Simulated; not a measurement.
# CaAs2Cu4, PBE +U: a self-consistent calculation at fixed positions

Program: an electronic-structure code (development build), plane waves with its own PAW datasets. The cell is a known structure type with other elements put in, at an estimated volume. It was generated, and needn't be a real material.

## Input

Lengths are in Å, energies in eV and positions fractional. Keys for the starting density, mixing and convergence are left out.

```yaml
crystal:
  lattice:
    - [2.053665, 3.557047, 0.0]
    - [-2.053665, 3.557047, 0.0]
    - [0.0, -2.371365, 7.639389]
  atoms:
    - { symbol: Ca, position: [0.0, 0.0, 0.0] }
    - { symbol: As, position: [0.2474, 0.2474, 0.7422] }
    - { symbol: As, position: [0.7526, 0.7526, 0.2578] }
    - { symbol: Cu, position: [0.1434, 0.1434, 0.4302] }
    - { symbol: Cu, position: [0.8566, 0.8566, 0.5698] }
    - { symbol: Cu, position: [0.4385, 0.4385, 0.3155] }
    - { symbol: Cu, position: [0.5615, 0.5615, 0.6845] }
kpoints:
  mp_grid: { grid: [5, 5, 3], shift: [0.0, 0.0, 0.5] }
magnetization:
  spin_polarized: false
scf:
  occupations: { method: fermi_dirac, width: 0.1033 }
  lower_state_search: "off"
hamiltonian:
  pseudopotentials: { kind: paw }
  xc: pbe
  hubbard:
    projectors: all-electron-ortho-atomic
    sites: [{ species: Cu, l: d, u_eff: 1.85 }]
basis:
  ecutwfc: 420
```

## Result

- Free energy: -38031.3619 eV per cell, -5433.0517 eV per atom (its zero depends on the PAW datasets)
- Energy extrapolated to zero smearing: -38031.3341 eV per cell
- Valence electrons: 116
- k-points at the start of the run: 24
- Spin: not polarised

Electrons near each atom are the smooth valence density's integral over a sphere (radii in Å: Ca 1.40, As 1.40, Cu 1.40). The spheres may overlap, only waves up to 11 Å⁻¹ are summed, and the values aren't ionic charges.

| Atom | Electrons |
|---|---|
| Ca 1 | 8.49 |
| As 2 | 14.29 |
| As 3 | 14.29 |
| Cu 4 | 18.79 |
| Cu 5 | 18.79 |
| Cu 6 | 18.82 |
| Cu 7 | 18.82 |

Eigenvalues of the Hubbard occupation matrices (for one spin):

- Cu 4 3d: 0.97 0.98 0.98 0.99 0.99
- Cu 5 3d: 0.97 0.98 0.98 0.99 0.99
- Cu 6 3d: 0.97 0.97 0.98 0.99 0.99
- Cu 7 3d: 0.97 0.97 0.98 0.99 0.99

Long-wave Fourier components of the smooth valence density, as its integral over the cell times exp(-iG·r), in electrons:

| h k l | d, Å | Re | Im |
|---|---|---|---|
| 0 0 1 | 7.639 | -39.8 | 0.00 |
| 0 0 2 | 3.820 | -17.6 | 0.00 |
| 0 1 0 | 3.515 | -2.84 | 0.00 |
| 1 1 -1 | 3.515 | -2.84 | 0.00 |
| 1 0 0 | 3.515 | -2.84 | 0.00 |
| 0 1 -1 | 3.397 | -0.63 | 0.00 |
| 1 0 -1 | 3.397 | -0.63 | 0.00 |
| 1 1 0 | 3.397 | -0.63 | 0.00 |
| 0 1 1 | 3.022 | 0.36 | 0.00 |
| 1 1 -2 | 3.022 | 0.36 | 0.00 |
| 1 0 1 | 3.022 | 0.36 | 0.00 |
| 0 1 -2 | 2.810 | 11.0 | 0.00 |
| 1 0 -2 | 2.810 | 11.0 | 0.00 |
| 1 1 1 | 2.810 | 11.0 | 0.00 |

This state isn't known to be the ground state.
